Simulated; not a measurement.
# F16Sc4Li4, r2SCAN: a self-consistent calculation at fixed positions

Program: an electronic-structure code (development build), plane waves with its own PAW datasets. The cell is strained, with displaced atoms. It was generated, and needn't be a real material.

## Input

Lengths are in Å, energies in eV and positions fractional. Keys for the starting density, mixing and convergence are left out.

```yaml
crystal:
  lattice:
    - [-2.52425, 7.386833, 4.825167]
    - [5.231783, 0.054516, 0.009756]
    - [2.633281, 2.554988, -4.908762]
  atoms:
    - { symbol: F, position: [0.02209, 0.304168, 0.963207] }
    - { symbol: F, position: [0.562307, 0.349645, 0.4183] }
    - { symbol: F, position: [0.415018, 0.979384, 0.800819] }
    - { symbol: F, position: [0.946324, 0.963947, 0.354873] }
    - { symbol: F, position: [0.231778, 0.748779, 0.157264] }
    - { symbol: F, position: [0.727059, 0.710831, 0.649245] }
    - { symbol: F, position: [0.147205, 0.613541, 0.545557] }
    - { symbol: F, position: [0.636756, 0.608058, 0.02239] }
    - { symbol: F, position: [0.455196, 0.667395, 0.504312] }
    - { symbol: F, position: [0.933247, 0.583257, 0.041449] }
    - { symbol: F, position: [0.090205, 0.031965, 0.61027] }
    - { symbol: F, position: [0.576993, 0.032527, 0.173093] }
    - { symbol: F, position: [0.278605, 0.252387, 0.365341] }
    - { symbol: F, position: [0.769109, 0.197516, 0.863986] }
    - { symbol: F, position: [0.362823, 0.355527, 0.988123] }
    - { symbol: F, position: [0.868587, 0.365513, 0.460851] }
    - { symbol: Sc, position: [0.428062, 0.591139, 0.210851] }
    - { symbol: Sc, position: [0.913, 0.576801, 0.691593] }
    - { symbol: Sc, position: [0.044728, 0.386711, 0.305858] }
    - { symbol: Sc, position: [0.527836, 0.354011, 0.858274] }
    - { symbol: Li, position: [0.172349, 0.15415, 0.8886] }
    - { symbol: Li, position: [0.691155, 0.144531, 0.438545] }
    - { symbol: Li, position: [0.331689, 0.85064, 0.559244] }
    - { symbol: Li, position: [0.816015, 0.867548, 0.099758] }
kpoints:
  mp_grid: { grid: [2, 4, 4], shift: [0.5, 0.0, 0.5] }
magnetization:
  spin_polarized: false
scf:
  occupations: { method: fermi_dirac, width: 0.1084 }
  lower_state_search: "off"
hamiltonian:
  pseudopotentials: { kind: paw }
  xc: r2scan
basis:
  ecutwfc: 500
```

## Result

- Free energy: -22380.7268 eV per cell, -932.5303 eV per atom (its zero depends on the PAW datasets)
- Energy extrapolated to zero smearing: -22380.7268 eV per cell
- Valence electrons: 168
- k-points at the start of the run: 16
- Spin: not polarised

Electrons near each atom are the smooth valence density's integral over a sphere (radii in Å: F 0.96, Sc 1.40, Li 1.40). The spheres may overlap, only waves up to 11 Å⁻¹ are summed, and the values aren't ionic charges.

| Atom | Electrons |
|---|---|
| F 1 | 6.82 |
| F 2 | 6.82 |
| F 3 | 6.76 |
| F 4 | 6.81 |
| F 5 | 6.77 |
| F 6 | 6.78 |
| F 7 | 6.76 |
| F 8 | 6.79 |
| F 9 | 6.82 |
| F 10 | 6.87 |
| F 11 | 6.80 |
| F 12 | 6.79 |
| F 13 | 6.80 |
| F 14 | 6.79 |
| F 15 | 6.84 |
| F 16 | 6.83 |
| Sc 17 | 10.28 |
| Sc 18 | 10.05 |
| Sc 19 | 10.37 |
| Sc 20 | 10.14 |
| Li 21 | 3.17 |
| Li 22 | 4.14 |
| Li 23 | 4.02 |
| Li 24 | 3.54 |

Long-wave Fourier components of the smooth valence density, as its integral over the cell times exp(-iG·r), in electrons:

| h k l | d, Å | Re | Im |
|---|---|---|---|
| 1 0 0 | 8.801 | -0.96 | 0.43 |
| 0 0 1 | 5.497 | -2.78 | -5.76 |
| 1 0 -1 | 4.892 | -0.57 | 2.21 |
| 0 1 0 | 4.621 | -26.6 | -8.02 |
| 1 -1 -1 | 4.605 | -20.2 | 0.20 |
| 0 1 1 | 4.547 | -3.04 | -2.44 |
| 1 -1 0 | 4.479 | -1.90 | -0.37 |
| 1 0 1 | 4.462 | -22.7 | 5.54 |
| 2 0 0 | 4.401 | 23.1 | 7.51 |
| 1 1 0 | 3.790 | 0.07 | -5.44 |
| 2 -1 -1 | 3.733 | -5.68 | 6.43 |
| 1 1 1 | 3.642 | 1.59 | -2.88 |
| 2 0 -1 | 3.620 | 3.44 | 8.19 |
| 2 -1 0 | 3.565 | -7.12 | 1.14 |

This state isn't known to be the ground state.
